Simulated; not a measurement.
# Cu2CeSb, r2SCAN +U with spin-orbit coupling: a self-consistent calculation at fixed positions

Program: an electronic-structure code (development build), plane waves with its own PAW datasets. The cell is a known structure type with other elements put in, then strained and with its atoms displaced. It was generated, and needn't be a real material.

## Input

Lengths are in Å, energies in eV and positions fractional. Keys for the starting density, mixing and convergence are left out.

```yaml
crystal:
  lattice:
    - [0.022056, 3.471357, 3.421808]
    - [3.374658, 0.019463, 3.424401]
    - [3.386217, 3.485509, 0.007904]
  atoms:
    - { symbol: Cu, position: [0.233245, 0.261923, 0.263319], spin: 1, spin_axis: [0.00452, 0.71216, 0.702] }
    - { symbol: Cu, position: [0.779721, 0.754631, 0.745359], spin: 1, spin_axis: [0.00452, 0.71216, 0.702] }
    - { symbol: Ce, position: [0.530511, 0.496527, 0.48959], spin: 1, spin_axis: [0.00452, 0.71216, 0.702] }
    - { symbol: Sb, position: [0.011965, 0.960687, 0.006129] }
kpoints:
  mp_grid: { grid: [5, 5, 5], shift: [0.0, 0.5, 0.5] }
magnetization:
  noncollinear: true
  spin_orbit: true
scf:
  occupations: { method: fermi_dirac }
hamiltonian:
  pseudopotentials: { kind: paw_fr }
  xc: r2scan
  hubbard:
    projectors: all-electron-ortho-atomic
    sites:
      - { species: Ce, l: f, u_eff: 5.69 }
      - { species: Cu, l: d, u_eff: 4.81 }
basis:
  ecutwfc: 500
```

## Result

- Free energy: -26322.1146 eV per cell, -6580.5287 eV per atom (its zero depends on the PAW datasets)
- Energy extrapolated to zero smearing: -26322.0916 eV per cell
- Valence electrons: 65
- k-points at the start of the run: 125
- Spin: spinor wavefunctions
- Total spin moment of the cell: about (0.0, 0.7, 0.7) μB

Electrons near each atom are the smooth valence density's integral over a sphere (radii in Å: Cu 1.40, Ce 1.40, Sb 1.40). The spheres may overlap, only waves up to 11 Å⁻¹ are summed, and the values aren't ionic charges. The spin moments are the program's own, under a smooth weight round each atom that overlaps its neighbours', so an atom can show some of a neighbour's spin and they needn't add up to the total.

| Atom | Electrons | Spin moment (x, y, z), μB |
|---|---|---|
| Cu 1 | 18.58 | 0.00, 0.00, 0.00 |
| Cu 2 | 18.56 | 0.00, 0.00, 0.00 |
| Ce 3 | 9.34 | 0.00, 0.65, 0.64 |
| Sb 4 | 13.16 | 0.00, -0.01, -0.01 |

Eigenvalues of the Hubbard occupation matrices (spin and orbital together):

- Cu 1 3d: 0.98 0.98 0.98 0.98 0.98 0.98 0.99 0.99 0.99 0.99
- Cu 2 3d: 0.98 0.98 0.98 0.98 0.98 0.98 0.99 0.99 0.99 0.99
- Ce 3 4f: 0.01 0.01 0.01 0.01 0.01 0.01 0.01 0.01 0.01 0.01 0.01 0.01 0.01 0.99

Long-wave Fourier components of the smooth valence density, as its integral over the cell times exp(-iG·r), in electrons:

| h k l | d, Å | Re | Im |
|---|---|---|---|
| 1 1 1 | 3.966 | 1.96 | 2.40 |
| 0 0 1 | 3.954 | 2.36 | -0.81 |
| 0 1 0 | 3.936 | 3.12 | 2.54 |
| 1 0 0 | 3.932 | 8.98 | 0.27 |
| 1 0 1 | 3.469 | -15.4 | 0.26 |
| 1 1 0 | 3.419 | -15.4 | 3.55 |
| 0 1 1 | 3.369 | -15.6 | 4.90 |
| 2 1 1 | 2.437 | 35.4 | -4.53 |
| 0 1 -1 | 2.433 | 36.1 | 1.28 |
| 1 1 2 | 2.429 | 36.1 | -3.28 |
| 1 -1 0 | 2.405 | 35.2 | -2.56 |
| 1 2 1 | 2.404 | 35.1 | -2.03 |
| 1 0 -1 | 2.396 | 35.3 | -1.30 |
| 2 1 2 | 2.090 | 7.96 | -0.15 |

This state isn't known to be the ground state. An open f shell has many self-consistent states, and a run often ends in a higher one.
